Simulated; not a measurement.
# Mg2KF6V, r2SCAN: a self-consistent calculation at fixed positions

Program: an electronic-structure code (development build), plane waves with its own PAW datasets. The cell is a known structure type with other elements put in, at an estimated volume. It was generated, and needn't be a real material.

## Input

Lengths are in Å, energies in eV and positions fractional. Keys for the starting density, mixing and convergence are left out.

```yaml
crystal:
  lattice:
    - [0.0, 4.01647, 4.01647]
    - [4.01647, 0.0, 4.01647]
    - [4.01647, 4.01647, 0.0]
  atoms:
    - { symbol: Mg, position: [0.25, 0.25, 0.25] }
    - { symbol: Mg, position: [0.75, 0.75, 0.75] }
    - { symbol: K, position: [0.5, 0.5, 0.5] }
    - { symbol: F, position: [0.78, 0.22, 0.22] }
    - { symbol: F, position: [0.22, 0.78, 0.22] }
    - { symbol: F, position: [0.22, 0.78, 0.78] }
    - { symbol: F, position: [0.78, 0.22, 0.78] }
    - { symbol: F, position: [0.22, 0.22, 0.78] }
    - { symbol: F, position: [0.78, 0.78, 0.22] }
    - { symbol: V, position: [0.0, 0.0, 0.0] }
kpoints:
  mp_grid: { grid: [4, 4, 4], shift: [0.0, 0.0, 0.0] }
magnetization:
  spin_polarized: false
scf:
  occupations: { method: fermi_dirac }
  lower_state_search: "off"
hamiltonian:
  pseudopotentials: { kind: paw }
  xc: r2scan
basis:
  ecutwfc: 500
```

## Result

- Free energy: -13174.0732 eV per cell, -1317.4073 eV per atom (its zero depends on the PAW datasets)
- Energy extrapolated to zero smearing: -13173.9585 eV per cell
- Valence electrons: 84
- k-points at the start of the run: 8
- Spin: not polarised

Electrons near each atom are the smooth valence density's integral over a sphere (radii in Å: Mg 1.40, K 1.40, F 0.96, V 1.40). The spheres may overlap, only waves up to 11 Å⁻¹ are summed, and the values aren't ionic charges.

| Atom | Electrons |
|---|---|
| Mg 1 | 8.63 |
| Mg 2 | 8.63 |
| K 3 | 8.25 |
| F 4 | 6.82 |
| F 5 | 6.82 |
| F 6 | 6.82 |
| F 7 | 6.82 |
| F 8 | 6.82 |
| F 9 | 6.82 |
| V 10 | 15.37 |

Long-wave Fourier components of the smooth valence density, as its integral over the cell times exp(-iG·r), in electrons:

| h k l | d, Å | Re | Im |
|---|---|---|---|
| 0 0 1 | 4.638 | 10.6 | 0.00 |
| 0 1 0 | 4.638 | 10.6 | 0.00 |
| 1 0 0 | 4.638 | 10.6 | 0.00 |
| 1 1 1 | 4.638 | 10.6 | 0.00 |
| 0 1 1 | 4.016 | 13.5 | 0.00 |
| 1 0 1 | 4.016 | 13.5 | 0.00 |
| 1 1 0 | 4.016 | 13.5 | 0.00 |
| 0 1 -1 | 2.840 | 17.4 | 0.00 |
| 1 0 -1 | 2.840 | 17.4 | 0.00 |
| 1 1 2 | 2.840 | 17.4 | 0.00 |
| 1 2 1 | 2.840 | 17.4 | 0.00 |
| 1 -1 0 | 2.840 | 17.4 | 0.00 |
| 2 1 1 | 2.840 | 17.4 | 0.00 |
| 0 1 2 | 2.422 | 1.41 | 0.00 |

This state isn't known to be the ground state.
